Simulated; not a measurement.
# Cs2I2Mn2Cl2, PBE: a self-consistent calculation at fixed positions

Program: an electronic-structure code (development build), plane waves with its own PAW datasets. The cell is a known structure type with other elements put in, then strained and with its atoms displaced. It was generated, and needn't be a real material.

## Input

Lengths are in Å, energies in eV and positions fractional. Keys for the starting density, mixing and convergence are left out.

```yaml
crystal:
  lattice:
    - [4.751306, 0.038189, -0.012732]
    - [2.313754, -7.647912, 0.00793]
    - [0.02013, 0.013945, -7.417197]
  atoms:
    - { symbol: Cs, position: [0.392376, 0.18141, 0.256483] }
    - { symbol: Cs, position: [0.599948, 0.816938, 0.762508] }
    - { symbol: I, position: [0.298674, 0.427549, 0.747633] }
    - { symbol: I, position: [0.702002, 0.559751, 0.257801] }
    - { symbol: Mn, position: [0.856884, 0.231276, 0.765457] }
    - { symbol: Mn, position: [0.122992, 0.779272, 0.264803] }
    - { symbol: Cl, position: [0.019845, 0.005101, 0.532562] }
    - { symbol: Cl, position: [0.016624, 0.0073, 0.012727] }
kpoints:
  mp_grid: { grid: [4, 3, 3], shift: [0.0, 0.0, 0.0] }
magnetization:
  spin_polarized: false
scf:
  occupations: { method: fermi_dirac }
  lower_state_search: "off"
hamiltonian:
  pseudopotentials: { kind: paw }
  xc: pbe
basis:
  ecutwfc: 420
```

## Result

- Free energy: -36325.0143 eV per cell, -4540.6268 eV per atom (its zero depends on the PAW datasets)
- Energy extrapolated to zero smearing: -36324.6502 eV per cell
- Valence electrons: 96
- k-points at the start of the run: 19
- Spin: not polarised

Electrons near each atom are the smooth valence density's integral over a sphere (radii in Å: Cs 1.40, I 1.40, Mn 1.40, Cl 1.28). The spheres may overlap, only waves up to 11 Å⁻¹ are summed, and the values aren't ionic charges.

| Atom | Electrons |
|---|---|
| Cs 1 | 6.71 |
| Cs 2 | 6.71 |
| I 3 | 15.09 |
| I 4 | 15.07 |
| Mn 5 | 14.08 |
| Mn 6 | 13.96 |
| Cl 7 | 6.24 |
| Cl 8 | 6.25 |

Long-wave Fourier components of the smooth valence density, as its integral over the cell times exp(-iG·r), in electrons:

| h k l | d, Å | Re | Im |
|---|---|---|---|
| 0 1 0 | 7.666 | -5.49 | -1.74 |
| 0 0 1 | 7.417 | -0.55 | 0.78 |
| 0 1 -1 | 5.340 | -25.2 | -2.27 |
| 0 1 1 | 5.321 | 27.1 | -1.80 |
| 1 0 0 | 4.559 | 10.7 | -0.32 |
| 1 1 0 | 4.517 | 18.9 | -1.37 |
| 1 0 1 | 3.895 | 0.53 | 0.96 |
| 1 0 -1 | 3.873 | -0.31 | 2.38 |
| 1 1 1 | 3.865 | -6.81 | -0.87 |
| 1 1 -1 | 3.851 | 6.98 | -1.22 |
| 0 2 0 | 3.833 | -2.77 | 2.00 |
| 0 0 2 | 3.708 | -46.2 | 3.68 |
| 1 -1 0 | 3.508 | 11.0 | -2.64 |
| 1 2 0 | 3.452 | 10.7 | -0.68 |

This state isn't known to be the ground state.
